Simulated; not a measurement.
# Na2TeC2, r2SCAN: a self-consistent calculation at fixed positions

Program: an electronic-structure code (development build), plane waves with its own PAW datasets. The cell is strained, with displaced atoms. It was generated, and needn't be a real material.

## Input

Lengths are in Å, energies in eV and positions fractional. Keys for the starting density, mixing and convergence are left out.

```yaml
crystal:
  lattice:
    - [-2.842329, 2.824433, 2.82256]
    - [2.873361, -2.913165, 2.942297]
    - [2.860312, 2.931148, -2.911273]
  atoms:
    - { symbol: Na, position: [0.756996, 0.258457, 0.510162] }
    - { symbol: Na, position: [0.23615, 0.730226, 0.484839] }
    - { symbol: Te, position: [0.495143, 0.494418, 0.990853] }
    - { symbol: C, position: [0.923362, 0.905765, 0.00933] }
    - { symbol: C, position: [0.107463, 0.117952, 0.999187] }
kpoints:
  mp_grid: { grid: [5, 5, 5], shift: [0.5, 0.5, 0.5] }
magnetization:
  spin_polarized: false
scf:
  occupations: { method: fermi_dirac }
  lower_state_search: "off"
hamiltonian:
  pseudopotentials: { kind: paw }
  xc: r2scan
basis:
  ecutwfc: 500
```

## Result

- Free energy: -10474.0366 eV per cell, -2094.8073 eV per atom (its zero depends on the PAW datasets)
- Energy extrapolated to zero smearing: -10474.0366 eV per cell
- Valence electrons: 42
- k-points at the start of the run: 63
- Spin: not polarised

Electrons near each atom are the smooth valence density's integral over a sphere (radii in Å: Na 1.40, Te 1.40, C 1.06). The spheres may overlap, only waves up to 11 Å⁻¹ are summed, and the values aren't ionic charges.

| Atom | Electrons |
|---|---|
| Na 1 | 8.21 |
| Na 2 | 8.21 |
| Te 3 | 14.21 |
| C 4 | 4.41 |
| C 5 | 4.45 |

Long-wave Fourier components of the smooth valence density, as its integral over the cell times exp(-iG·r), in electrons:

| h k l | d, Å | Re | Im |
|---|---|---|---|
| 0 1 -1 | 4.136 | -6.99 | 0.06 |
| 0 1 0 | 4.087 | -8.25 | -0.79 |
| 0 0 1 | 4.074 | 3.16 | 0.27 |
| 1 -1 0 | 4.048 | 3.07 | 0.01 |
| 1 0 -1 | 4.042 | -6.49 | -0.01 |
| 1 0 0 | 4.010 | -5.61 | -0.80 |
| 1 1 -1 | 2.881 | -2.30 | -0.68 |
| 1 -1 1 | 2.877 | 26.3 | 0.26 |
| 1 -1 -1 | 2.867 | 26.3 | -0.91 |
| 0 2 -1 | 2.381 | 20.1 | 0.65 |
| 0 1 -2 | 2.373 | -3.84 | 0.52 |
| 1 -2 1 | 2.372 | -5.23 | -0.04 |
| 1 1 -2 | 2.368 | 20.3 | -0.18 |
| 1 -2 0 | 2.360 | -3.42 | 0.34 |

This state isn't known to be the ground state.
